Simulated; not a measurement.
# Na4In2, a composed functional: a self-consistent calculation at fixed positions

Program: an electronic-structure code (development build), plane waves with its own PAW datasets. The cell is a known structure type with other elements put in, at an estimated volume. It was generated, and needn't be a real material.

## Input

Lengths are in Å, energies in eV and positions fractional. Keys for the starting density, mixing and convergence are left out.

```yaml
crystal:
  lattice:
    - [2.556162, 4.427399, 0.0]
    - [-2.556162, 4.427399, 0.0]
    - [0.0, 0.0, 6.38873]
  atoms:
    - { symbol: Na, position: [0.3333, 0.3334, 0.75] }
    - { symbol: Na, position: [0.6666, 0.6667, 0.25] }
    - { symbol: In, position: [0.3333, 0.3334, 0.25] }
    - { symbol: In, position: [0.6666, 0.6667, 0.75] }
    - { symbol: Na, position: [0.0, 0.0, 0.0] }
    - { symbol: Na, position: [0.0, 0.0, 0.5] }
kpoints:
  mp_grid: { grid: [4, 4, 3], shift: [0.0, 0.0, 0.0] }
magnetization:
  spin_polarized: false
scf:
  occupations: { method: gaussian, width: 0.1244 }
  lower_state_search: "off"
hamiltonian:
  pseudopotentials: { kind: paw }
  xc: { exchange: r2scan, correlation: pbe }
basis:
  ecutwfc: 500
```

## Result

- Free energy: -17177.1042 eV per cell, -2862.8507 eV per atom (its zero depends on the PAW datasets)
- Energy extrapolated to zero smearing: -17177.0972 eV per cell
- Valence electrons: 62
- k-points at the start of the run: 14
- Spin: not polarised

Electrons near each atom are the smooth valence density's integral over a sphere (radii in Å: Na 1.40, In 1.40). The spheres may overlap, only waves up to 11 Å⁻¹ are summed, and the values aren't ionic charges.

| Atom | Electrons |
|---|---|
| Na 1 | 8.40 |
| Na 2 | 8.40 |
| In 3 | 11.42 |
| In 4 | 11.42 |
| Na 5 | 8.32 |
| Na 6 | 8.32 |

Long-wave Fourier components of the smooth valence density, as its integral over the cell times exp(-iG·r), in electrons:

| h k l | d, Å | Re | Im |
|---|---|---|---|
| 0 1 0 | 4.427 | -2.32 | 0.01 |
| 1 0 0 | 4.427 | -2.32 | -0.01 |
| 1 1 0 | 4.427 | -2.31 | 0.00 |
| 0 1 1 | 3.639 | -2.84 | 0.00 |
| 0 1 -1 | 3.639 | 2.84 | 0.00 |
| 1 0 1 | 3.639 | -2.84 | 0.00 |
| 1 0 -1 | 3.639 | 2.84 | 0.00 |
| 1 1 1 | 3.639 | 2.85 | 0.00 |
| 1 1 -1 | 3.639 | -2.85 | 0.00 |
| 0 0 2 | 3.194 | -15.9 | 0.00 |
| 0 1 2 | 2.591 | 25.2 | 0.00 |
| 0 1 -2 | 2.591 | 25.2 | 0.00 |
| 1 0 2 | 2.591 | 25.2 | 0.00 |
| 1 0 -2 | 2.591 | 25.2 | 0.00 |

This state isn't known to be the ground state.
